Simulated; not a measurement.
# Cu2Ga2S4, PBE: a self-consistent calculation at fixed positions

Program: an electronic-structure code (development build), plane waves with its own PAW datasets. The cell is disordered. It was generated, and needn't be a real material.

## Input

Lengths are in Å, energies in eV and positions fractional. Keys for the starting density, mixing and convergence are left out.

```yaml
crystal:
  lattice:
    - [3.831957, 0.827171, 0.402702]
    - [-0.467698, 6.062958, -0.123822]
    - [0.315491, 0.120974, 6.647674]
  atoms:
    - { symbol: Cu, position: [0.454289, 0.521094, 0.667106] }
    - { symbol: Cu, position: [0.699755, 0.620065, 0.038807] }
    - { symbol: Ga, position: [0.051949, 0.211545, 0.578917] }
    - { symbol: Ga, position: [0.200738, 0.941594, 0.243118] }
    - { symbol: S, position: [0.242296, 0.308303, 0.021993] }
    - { symbol: S, position: [0.614797, 0.279812, 0.305738] }
    - { symbol: S, position: [0.895332, 0.81647, 0.64403] }
    - { symbol: S, position: [0.798119, 0.05224, 0.967836] }
kpoints:
  mp_grid: { grid: [5, 3, 3], shift: [0.5, 0.0, 0.0] }
magnetization:
  spin_polarized: false
scf:
  occupations: { method: fermi_dirac }
  lower_state_search: "off"
hamiltonian:
  pseudopotentials: { kind: paw }
  xc: pbe
basis:
  ecutwfc: 420
```

## Result

- Free energy: -24421.5532 eV per cell, -3052.6942 eV per atom (its zero depends on the PAW datasets)
- Energy extrapolated to zero smearing: -24421.4880 eV per cell
- Valence electrons: 88
- k-points at the start of the run: 23
- Spin: not polarised

Electrons near each atom are the smooth valence density's integral over a sphere (radii in Å: Cu 1.40, Ga 1.40, S 1.32). The spheres may overlap, only waves up to 11 Å⁻¹ are summed, and the values aren't ionic charges.

| Atom | Electrons |
|---|---|
| Cu 1 | 18.14 |
| Cu 2 | 18.09 |
| Ga 3 | 11.79 |
| Ga 4 | 11.77 |
| S 5 | 5.18 |
| S 6 | 5.17 |
| S 7 | 5.14 |
| S 8 | 5.18 |

Long-wave Fourier components of the smooth valence density, as the integral over the cell of the density times exp(-iG·r), in electrons:

| h k l | d, Å | Re | Im |
|---|---|---|---|
| 0 0 1 | 6.577 | 3.56 | 4.56 |
| 0 1 0 | 6.027 | -12.8 | 0.89 |
| 0 1 -1 | 4.503 | -6.43 | 30.4 |
| 0 1 1 | 4.386 | -1.14 | -3.82 |
| 1 0 0 | 3.860 | -6.18 | 2.08 |
| 1 0 1 | 3.578 | -6.05 | 10.9 |
| 1 1 0 | 3.470 | 14.5 | -20.2 |
| 0 0 2 | 3.288 | 4.04 | -29.5 |
| 1 1 1 | 3.238 | -23.1 | 0.55 |
| 1 0 -1 | 3.125 | -3.80 | 22.1 |
| 1 -1 0 | 3.068 | 34.0 | -2.28 |
| 0 2 0 | 3.013 | 9.66 | -13.4 |
| 1 -1 1 | 2.937 | -17.9 | 1.91 |
| 1 1 -1 | 2.924 | -4.74 | -11.8 |

This state isn't known to be the ground state.
